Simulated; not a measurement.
# TiZn7Se8, PBE: a self-consistent calculation at fixed positions

Program: an electronic-structure code (development build), plane waves with its own PAW datasets. The cell is a crystal's, with a point defect. It was generated, and needn't be a real material.

## Input

Lengths are in Å, energies in eV and positions fractional. Keys for the starting density, mixing and convergence are left out.

```yaml
crystal:
  lattice:
    - [0.0, 5.71931819, 5.71931819]
    - [5.71931819, 0.0, 5.71931819]
    - [5.71931819, 5.71931819, 0.0]
  atoms:
    - { symbol: Ti, position: [0.0, 0.0, 0.0], spin: 2.0 }
    - { symbol: Zn, position: [0.0, 0.0, 0.5] }
    - { symbol: Zn, position: [0.0, 0.5, 0.0] }
    - { symbol: Zn, position: [0.0, 0.5, 0.5] }
    - { symbol: Zn, position: [0.5, 0.0, 0.0] }
    - { symbol: Zn, position: [0.5, 0.0, 0.5] }
    - { symbol: Zn, position: [0.5, 0.5, 0.0] }
    - { symbol: Zn, position: [0.5, 0.5, 0.5] }
    - { symbol: Se, position: [0.128714368, 0.128714368, 0.128714368] }
    - { symbol: Se, position: [0.128714368, 0.128714368, 0.613856895] }
    - { symbol: Se, position: [0.128714368, 0.613856895, 0.128714368] }
    - { symbol: Se, position: [0.125, 0.625, 0.625] }
    - { symbol: Se, position: [0.613856895, 0.128714368, 0.128714368] }
    - { symbol: Se, position: [0.625, 0.125, 0.625] }
    - { symbol: Se, position: [0.625, 0.625, 0.125] }
    - { symbol: Se, position: [0.625, 0.625, 0.625] }
kpoints:
  mp_grid: { grid: [3, 3, 3], shift: [0.0, 0.0, 0.0] }
magnetization:
  spin_polarized: true
scf:
  occupations: { method: fermi_dirac, width: 0.038 }
hamiltonian:
  pseudopotentials: { kind: paw }
  xc: pbe
basis:
  ecutwfc: 420
```

## Result

- Free energy: -69496.2780 eV per cell, -4343.5174 eV per atom (its zero depends on the PAW datasets)
- Energy extrapolated to zero smearing: -69496.2740 eV per cell
- Valence electrons: 224
- k-points at the start of the run: 4
- Spin: collinear

Electrons near each atom are the smooth valence density's integral over a sphere (radii in Å: Ti 1.40, Zn 1.40, Se 1.40). The spheres may overlap, only waves up to 11 Å⁻¹ are summed, and the values aren't ionic charges. The spin moments are the program's own, from other spheres that don't overlap.

| Atom | Electrons | Spin moment, μB |
|---|---|---|
| Ti 1 | 10.87 | 1.35 |
| Zn 2 | 11.31 | 0.01 |
| Zn 3 | 11.31 | 0.01 |
| Zn 4 | 11.31 | 0.01 |
| Zn 5 | 11.31 | 0.01 |
| Zn 6 | 11.31 | 0.01 |
| Zn 7 | 11.31 | 0.01 |
| Zn 8 | 11.29 | 0.00 |
| Se 9 | 15.18 | -0.01 |
| Se 10 | 15.18 | -0.01 |
| Se 11 | 15.18 | -0.01 |
| Se 12 | 15.12 | 0.00 |
| Se 13 | 15.18 | -0.01 |
| Se 14 | 15.12 | 0.00 |
| Se 15 | 15.12 | 0.00 |
| Se 16 | 15.12 | 0.00 |

Long-wave Fourier components of the smooth valence density, as its integral over the cell times exp(-iG·r), in electrons:

| h k l | d, Å | Re | Im |
|---|---|---|---|
| 0 0 1 | 6.604 | -1.80 | -1.48 |
| 0 1 0 | 6.604 | -1.80 | -1.48 |
| 1 0 0 | 6.604 | -1.80 | -1.48 |
| 1 1 1 | 6.604 | -1.80 | 1.48 |
| 0 1 1 | 5.719 | -3.13 | 0.00 |
| 1 0 1 | 5.719 | -3.13 | 0.00 |
| 1 1 0 | 5.719 | -3.13 | 0.00 |
| 0 1 -1 | 4.044 | -0.63 | 0.00 |
| 1 0 -1 | 4.044 | -0.63 | 0.00 |
| 1 1 2 | 4.044 | -0.63 | 0.00 |
| 1 2 1 | 4.044 | -0.63 | 0.00 |
| 1 -1 0 | 4.044 | -0.63 | 0.00 |
| 2 1 1 | 4.044 | -0.63 | 0.00 |
| 0 1 2 | 3.449 | -1.21 | 0.46 |

This state isn't known to be the ground state.
